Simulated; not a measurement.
# YSb3, PBE with spin-orbit coupling: a self-consistent calculation at fixed positions

Program: an electronic-structure code (development build), plane waves with its own PAW datasets. The cell is a known structure type with other elements put in, at an estimated volume. It was generated, and needn't be a real material.

## Input

Lengths are in Å, energies in eV and positions fractional. Keys for the starting density, mixing and convergence are left out.

```yaml
crystal:
  lattice:
    - [4.638462, 0.0, 0.0]
    - [0.0, 4.638462, 0.0]
    - [0.0, 0.0, 4.638462]
  atoms:
    - { symbol: "Y", position: [0.0, 0.0, 0.0] }
    - { symbol: Sb, position: [0.0, 0.5, 0.5] }
    - { symbol: Sb, position: [0.5, 0.0, 0.5] }
    - { symbol: Sb, position: [0.5, 0.5, 0.0] }
kpoints:
  mp_grid: { grid: [4, 4, 4], shift: [0.0, 0.0, 0.0] }
magnetization:
  noncollinear: true
  spin_orbit: true
scf:
  occupations: { method: fermi_dirac, width: 0.0223 }
hamiltonian:
  pseudopotentials: { kind: paw_fr }
  xc: pbe
basis:
  ecutwfc: 420
```

## Result

- Free energy: -23311.5423 eV per cell, -5827.8856 eV per atom (its zero depends on the PAW datasets)
- Energy extrapolated to zero smearing: -23311.5405 eV per cell
- Valence electrons: 56
- k-points at the start of the run: 10
- Spin: spinor wavefunctions, with every site's spin moment under 0.01 μB

Electrons near each atom are the smooth valence density's integral over a sphere (radii in Å: Y 1.40, Sb 1.40). The spheres may overlap, only waves up to 11 Å⁻¹ are summed, and the values aren't ionic charges.

| Atom | Electrons |
|---|---|
| Y 1 | 8.87 |
| Sb 2 | 13.12 |
| Sb 3 | 13.12 |
| Sb 4 | 13.12 |

Long-wave Fourier components of the smooth valence density, as its integral over the cell times exp(-iG·r), in electrons:

| h k l | d, Å | Re | Im |
|---|---|---|---|
| 0 0 1 | 4.638 | -4.06 | 0.00 |
| 0 1 0 | 4.638 | -4.06 | 0.00 |
| 1 0 0 | 4.638 | -4.06 | 0.00 |
| 0 1 1 | 3.280 | -3.83 | 0.00 |
| 0 1 -1 | 3.280 | -3.83 | 0.00 |
| 1 0 1 | 3.280 | -3.83 | 0.00 |
| 1 0 -1 | 3.280 | -3.83 | 0.00 |
| 1 1 0 | 3.280 | -3.83 | 0.00 |
| 1 -1 0 | 3.280 | -3.83 | 0.00 |
| 1 1 1 | 2.678 | 28.5 | 0.00 |
| 1 1 -1 | 2.678 | 28.5 | 0.00 |
| 1 -1 1 | 2.678 | 28.5 | 0.00 |
| 1 -1 -1 | 2.678 | 28.5 | 0.00 |
| 0 0 2 | 2.319 | 24.4 | 0.00 |

This state isn't known to be the ground state.
